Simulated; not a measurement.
# F11NaZr2Ag, PBE: a self-consistent calculation at fixed positions

Program: an electronic-structure code (development build), plane waves with its own PAW datasets. The cell matches entry 1509316 of the Crystallography Open Database, at 1.020 times its volume per atom.

## Input

Lengths are in Å, energies in eV and positions fractional. Keys for the starting density, mixing and convergence are left out.

```yaml
crystal:
  lattice:
    - [7.85953, 0.0, 0.0]
    - [-0.661372, 5.698637, 0.0]
    - [-2.15889, -1.896181, 5.118346]
  atoms:
    - { symbol: F, position: [0.3462, 0.7313, 0.6012] }
    - { symbol: F, position: [0.6538, 0.2687, 0.3988] }
    - { symbol: F, position: [0.0108, 0.3366, 0.3448] }
    - { symbol: F, position: [0.9892, 0.6634, 0.6552] }
    - { symbol: Na, position: [0.0, 0.0, 0.0] }
    - { symbol: F, position: [0.5, 0.5, 0.0] }
    - { symbol: F, position: [0.3136, 0.222, 0.519] }
    - { symbol: F, position: [0.6864, 0.778, 0.481] }
    - { symbol: Zr, position: [0.2311, 0.5042, 0.7359] }
    - { symbol: Zr, position: [0.7689, 0.4958, 0.2641] }
    - { symbol: F, position: [0.1106, 0.2627, 0.8416] }
    - { symbol: F, position: [0.8894, 0.7373, 0.1584] }
    - { symbol: F, position: [0.7144, 0.204, 0.9431] }
    - { symbol: F, position: [0.2856, 0.796, 0.0569] }
    - { symbol: Ag, position: [0.5, 0.0, 0.5] }
kpoints:
  mp_grid: { grid: [3, 4, 4], shift: [0.0, 0.5, 0.5] }
magnetization:
  spin_polarized: false
scf:
  occupations: { method: gaussian, width: 0.0627 }
  lower_state_search: "off"
hamiltonian:
  pseudopotentials: { kind: paw }
  xc: pbe
basis:
  ecutwfc: 420
```

## Result

- Free energy: -26352.3546 eV per cell, -1756.8236 eV per atom (its zero depends on the PAW datasets)
- Energy extrapolated to zero smearing: -26352.3420 eV per cell
- Valence electrons: 129
- k-points at the start of the run: 24
- Spin: not polarised

Electrons near each atom are the smooth valence density's integral over a sphere (radii in Å: F 0.96, Na 1.40, Zr 1.40, Ag 1.40). The spheres may overlap, only waves up to 11 Å⁻¹ are summed, and the values aren't ionic charges.

| Atom | Electrons |
|---|---|
| F 1 | 6.73 |
| F 2 | 6.73 |
| F 3 | 6.76 |
| F 4 | 6.76 |
| Na 5 | 8.32 |
| F 6 | 6.76 |
| F 7 | 6.72 |
| F 8 | 6.72 |
| Zr 9 | 10.43 |
| Zr 10 | 10.43 |
| F 11 | 6.74 |
| F 12 | 6.74 |
| F 13 | 6.73 |
| F 14 | 6.73 |
| Ag 15 | 17.91 |

Long-wave Fourier components of the smooth valence density, as the integral over the cell of the density times exp(-iG·r), in electrons:

| h k l | d, Å | Re | Im |
|---|---|---|---|
| 1 0 0 | 7.088 | -5.45 | 0.00 |
| 1 0 -1 | 5.348 | -3.46 | 0.00 |
| 0 1 0 | 5.344 | -3.58 | 0.00 |
| 0 0 1 | 5.118 | -14.6 | 0.00 |
| 1 -1 0 | 4.877 | -14.3 | 0.00 |
| 0 1 -1 | 4.574 | -6.75 | 0.00 |
| 1 1 -1 | 4.172 | 56.4 | 0.00 |
| 1 1 0 | 3.841 | -8.36 | 0.00 |
| 2 0 -1 | 3.738 | -9.83 | 0.00 |
| 1 -1 1 | 3.582 | 3.00 | 0.00 |
| 2 0 0 | 3.544 | 4.39 | 0.00 |
| 1 0 1 | 3.510 | 42.6 | 0.00 |
| 1 -1 -1 | 3.481 | 36.4 | 0.00 |
| 2 -1 0 | 3.354 | 37.2 | 0.00 |

This state isn't known to be the ground state.
